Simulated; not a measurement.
# Rh2Sb4, LDA with spin-orbit coupling: a self-consistent calculation at fixed positions

Program: an electronic-structure code (development build), plane waves with its own PAW datasets. The cell is a known structure type with other elements put in, then strained and with its atoms displaced. It was generated, and needn't be a real material.

## Input

Lengths are in Å, energies in eV and positions fractional. Keys for the starting density, mixing and convergence are left out.

```yaml
crystal:
  lattice:
    - [3.605899, 3.1937, 0.026528]
    - [3.620153, -3.20986, -0.011912]
    - [-3.164704, -0.026483, -5.569331]
  atoms:
    - { symbol: Rh, position: [0.048724, 0.039106, 0.967287] }
    - { symbol: Rh, position: [0.530176, 0.446921, 0.560008] }
    - { symbol: Sb, position: [0.28173, 0.534034, 0.836363] }
    - { symbol: Sb, position: [0.874379, 0.096063, 0.600997] }
    - { symbol: Sb, position: [0.634177, 0.448208, 0.148724] }
    - { symbol: Sb, position: [0.082231, 0.749996, 0.313433] }
kpoints:
  mp_grid: { grid: [4, 4, 3], shift: [0.0, 0.5, 0.5] }
magnetization:
  noncollinear: true
  spin_orbit: true
scf:
  occupations: { method: fermi_dirac }
hamiltonian:
  pseudopotentials: { kind: paw_fr }
  xc: lda
basis:
  ecutwfc: 420
```

## Result

- Free energy: -37906.5358 eV per cell, -6317.7560 eV per atom (its zero depends on the PAW datasets)
- Energy extrapolated to zero smearing: -37906.4729 eV per cell
- Valence electrons: 94
- k-points at the start of the run: 24
- Spin: spinor wavefunctions, with every site's spin moment under 0.01 μB

Electrons near each atom are the smooth valence density's integral over a sphere (radii in Å: Rh 1.40, Sb 1.40). The spheres may overlap, only waves up to 11 Å⁻¹ are summed, and the values aren't ionic charges.

| Atom | Electrons |
|---|---|
| Rh 1 | 16.41 |
| Rh 2 | 16.60 |
| Sb 3 | 13.80 |
| Sb 4 | 13.91 |
| Sb 5 | 13.71 |
| Sb 6 | 13.51 |

Long-wave Fourier components of the smooth valence density, as its integral over the cell times exp(-iG·r), in electrons:

| h k l | d, Å | Re | Im |
|---|---|---|---|
| 0 0 1 | 5.563 | -0.31 | 5.04 |
| 0 1 0 | 4.504 | -12.3 | -4.12 |
| 1 0 0 | 4.460 | 7.70 | -1.70 |
| 1 0 -1 | 4.323 | 2.90 | -8.82 |
| 0 1 -1 | 4.308 | -6.30 | -1.83 |
| 1 1 -1 | 3.602 | 0.61 | -15.4 |
| 1 -1 0 | 3.202 | 21.6 | -4.64 |
| 1 1 0 | 3.138 | 45.8 | 9.42 |
| 0 1 1 | 3.024 | 13.5 | 2.83 |
| 1 0 1 | 2.992 | 12.2 | -10.8 |
| 1 1 -2 | 2.921 | 23.2 | 1.60 |
| 1 0 -2 | 2.870 | -24.3 | -9.16 |
| 0 1 -2 | 2.850 | 26.5 | -16.6 |
| 1 -1 -1 | 2.789 | 26.9 | -7.17 |

This state isn't known to be the ground state.
